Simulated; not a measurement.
# MnPt3, PBE0: a self-consistent calculation at fixed positions

Program: an electronic-structure code (development build), plane waves with its own PAW datasets. The cell matches entry 1523341 of the Crystallography Open Database, at 0.990 times its volume per atom.

## Input

Lengths are in Å, energies in eV and positions fractional. Keys for the starting density, mixing and convergence are left out.

```yaml
crystal:
  lattice:
    - [3.887287, 0.0, 0.0]
    - [0.0, 3.887287, 0.0]
    - [0.0, 0.0, 3.887287]
  atoms:
    - { symbol: Mn, position: [0.0, 0.0, 0.0] }
    - { symbol: Pt, position: [0.0, 0.5, 0.5] }
    - { symbol: Pt, position: [0.5, 0.0, 0.5] }
    - { symbol: Pt, position: [0.5, 0.5, 0.0] }
kpoints:
  mp_grid: { grid: [3, 3, 3], shift: [0, 0, 0] }
magnetization:
  spin_polarized: false
scf:
  occupations: { method: gaussian, width: 0.2865 }
hamiltonian:
  pseudopotentials: { kind: paw }
  xc: pbe0
basis:
  ecutwfc: 420
```

## Result

The hybrid ran on the mesh above. Its free energy and density were then corrected to a 5×5×5 mesh, by adding the change that a PBE run showed between the two meshes.

- Free energy: -41463.7912 eV per cell, -10365.9478 eV per atom (its zero depends on the PAW datasets)
- Valence electrons: 69
- k-points at the start of the run: 4
- Spin: not polarised

Electrons near each atom are the smooth valence density's integral over a sphere (radii in Å: Mn 1.40, Pt 1.40). The spheres may overlap, only waves up to 11 Å⁻¹ are summed, and the values aren't ionic charges.

| Atom | Electrons |
|---|---|
| Mn 1 | 14.40 |
| Pt 2 | 17.14 |
| Pt 3 | 17.14 |
| Pt 4 | 17.14 |

Long-wave Fourier components of the smooth valence density, as its integral over the cell times exp(-iG·r), in electrons:

| h k l | d, Å | Re | Im |
|---|---|---|---|
| 0 0 1 | 3.887 | -1.36 | 0.00 |
| 0 1 0 | 3.887 | -1.36 | 0.00 |
| 1 0 0 | 3.887 | -1.36 | 0.00 |
| 0 1 1 | 2.749 | -0.21 | 0.00 |
| 0 1 -1 | 2.749 | -0.21 | 0.00 |
| 1 0 1 | 2.749 | -0.21 | 0.00 |
| 1 0 -1 | 2.749 | -0.21 | 0.00 |
| 1 1 0 | 2.749 | -0.21 | 0.00 |
| 1 -1 0 | 2.749 | -0.21 | 0.00 |
| 1 1 1 | 2.244 | 31.2 | 0.00 |
| 1 1 -1 | 2.244 | 31.2 | 0.00 |
| 1 -1 1 | 2.244 | 31.2 | 0.00 |
| 1 -1 -1 | 2.244 | 31.2 | 0.00 |
| 0 0 2 | 1.944 | 25.4 | 0.00 |

This state isn't known to be the ground state.
